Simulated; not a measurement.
# F6K2Ir, B3LYP5: a self-consistent calculation at fixed positions

Program: an electronic-structure code (development build), plane waves with its own PAW datasets. The cell matches entry 1531415 of the Crystallography Open Database, at 0.991 times its volume per atom.

## Input

Lengths are in Å, energies in eV and positions fractional. Keys for the starting density, mixing and convergence are left out.

```yaml
crystal:
  lattice:
    - [5.771541, 0.0, 0.0]
    - [-2.88577, 4.998303, 0.0]
    - [0.0, 0.0, 4.636734]
  atoms:
    - { symbol: F, position: [0.1626, 0.8374, 0.226] }
    - { symbol: F, position: [0.1626, 0.3252, 0.226] }
    - { symbol: F, position: [0.6748, 0.8374, 0.226] }
    - { symbol: F, position: [0.8374, 0.1626, 0.774] }
    - { symbol: F, position: [0.3252, 0.1626, 0.774] }
    - { symbol: F, position: [0.8374, 0.6748, 0.774] }
    - { symbol: K, position: [0.3333, 0.6667, 0.7088] }
    - { symbol: K, position: [0.6667, 0.3333, 0.2912] }
    - { symbol: Ir, position: [0.0, 0.0, 0.0] }
kpoints:
  mp_grid: { grid: [2, 2, 3], shift: [0, 0, 0] }
magnetization:
  spin_polarized: false
scf:
  occupations: { method: fermi_dirac, width: 0.0394 }
hamiltonian:
  pseudopotentials: { kind: paw }
  xc: b3lyp5
basis:
  ecutwfc: 420
```

## Result

The hybrid ran on the mesh above. Its free energy and density were then corrected to a 4×4×4 mesh, by adding the change that a BLYP run showed between the two meshes.

- Free energy: -19886.6790 eV per cell, -2209.6310 eV per atom (its zero depends on the PAW datasets)
- Valence electrons: 77
- k-points at the start of the run: 6
- Spin: not polarised

Electrons near each atom are the smooth valence density's integral over a sphere (radii in Å: F 0.96, K 1.40, Ir 1.40). The spheres may overlap, only waves up to 11 Å⁻¹ are summed, and the values aren't ionic charges.

| Atom | Electrons |
|---|---|
| F 1 | 6.75 |
| F 2 | 6.75 |
| F 3 | 6.75 |
| F 4 | 6.75 |
| F 5 | 6.75 |
| F 6 | 6.75 |
| K 7 | 7.81 |
| K 8 | 7.81 |
| Ir 9 | 16.57 |

Long-wave Fourier components of the smooth valence density, as its integral over the cell times exp(-iG·r), in electrons:

| h k l | d, Å | Re | Im |
|---|---|---|---|
| 0 1 0 | 4.998 | 14.1 | 0.00 |
| 1 0 0 | 4.998 | 14.1 | 0.00 |
| 1 -1 0 | 4.998 | 14.1 | 0.00 |
| 0 0 1 | 4.637 | 15.3 | 0.00 |
| 0 1 1 | 3.399 | 13.2 | 0.00 |
| 0 1 -1 | 3.399 | 13.1 | 0.00 |
| 1 0 1 | 3.399 | 13.1 | 0.00 |
| 1 0 -1 | 3.399 | 13.2 | 0.00 |
| 1 -1 1 | 3.399 | 13.2 | 0.00 |
| 1 -1 -1 | 3.399 | 13.1 | 0.00 |
| 1 1 0 | 2.886 | 8.31 | 0.00 |
| 1 -2 0 | 2.886 | 8.31 | 0.00 |
| 2 -1 0 | 2.886 | 8.31 | 0.00 |
| 0 2 0 | 2.499 | -10.9 | 0.00 |

This state isn't known to be the ground state.
